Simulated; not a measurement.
# GaCaTe6, a composed functional: a self-consistent calculation at fixed positions

Program: an electronic-structure code (development build), plane waves with its own PAW datasets. The cell is a known structure type with other elements put in, at an estimated volume. It was generated, and needn't be a real material.

## Input

Lengths are in Å, energies in eV and positions fractional. Keys for the starting density, mixing and convergence are left out.

```yaml
crystal:
  lattice:
    - [3.584904, 6.209233, 0.0]
    - [-3.584904, 6.209233, 0.0]
    - [0.0, -4.139489, 6.338978]
  atoms:
    - { symbol: Ga, position: [0.0, 0.0, 0.0] }
    - { symbol: Ca, position: [0.5, 0.5, 0.5] }
    - { symbol: Te, position: [0.22, 0.63, 0.775] }
    - { symbol: Te, position: [0.925, 0.22, 0.775] }
    - { symbol: Te, position: [0.63, 0.925, 0.775] }
    - { symbol: Te, position: [0.78, 0.37, 0.225] }
    - { symbol: Te, position: [0.075, 0.78, 0.225] }
    - { symbol: Te, position: [0.37, 0.075, 0.225] }
kpoints:
  mp_grid: { grid: [2, 2, 2], shift: [0, 0, 0] }
magnetization:
  spin_polarized: false
scf:
  occupations: { method: fermi_dirac }
hamiltonian:
  pseudopotentials: { kind: paw }
  xc: { preset: r2scan0, exx: 0.106 }
basis:
  ecutwfc: 500
```

## Result

The hybrid ran on the mesh above. Its free energy and density were then corrected to a 3×3×3 mesh, by adding the change that an r2SCAN run showed between the two meshes.

- Free energy: -47578.1289 eV per cell, -5947.2661 eV per atom (its zero depends on the PAW datasets)
- Valence electrons: 119
- k-points at the start of the run: 4
- Spin: not polarised

Electrons near each atom are the smooth valence density's integral over a sphere (radii in Å: Ga 1.40, Ca 1.40, Te 1.40). The spheres may overlap, only waves up to 11 Å⁻¹ are summed, and the values aren't ionic charges.

| Atom | Electrons |
|---|---|
| Ga 1 | 12.53 |
| Ca 2 | 8.43 |
| Te 3 | 14.03 |
| Te 4 | 14.03 |
| Te 5 | 14.03 |
| Te 6 | 14.03 |
| Te 7 | 14.03 |
| Te 8 | 14.03 |

Long-wave Fourier components of the smooth valence density, as its integral over the cell times exp(-iG·r), in electrons:

| h k l | d, Å | Re | Im |
|---|---|---|---|
| 0 0 1 | 6.339 | 16.4 | 0.00 |
| 1 0 0 | 5.903 | 14.1 | 0.00 |
| 0 1 0 | 5.903 | 14.1 | 0.00 |
| 1 1 -1 | 5.903 | 14.1 | 0.00 |
| 0 1 -1 | 5.199 | 25.7 | 0.00 |
| 1 0 -1 | 5.199 | 25.7 | 0.00 |
| 1 1 0 | 5.199 | 25.7 | 0.00 |
| 1 0 1 | 3.775 | 13.6 | 0.00 |
| 0 1 1 | 3.775 | 13.6 | 0.00 |
| 1 1 -2 | 3.775 | 13.6 | 0.00 |
| 1 -1 0 | 3.585 | -13.8 | 0.00 |
| 2 1 -1 | 3.585 | -13.8 | 0.00 |
| 1 2 -1 | 3.585 | -13.8 | 0.00 |
| 1 0 -2 | 3.243 | -2.70 | 0.00 |

This state isn't known to be the ground state.
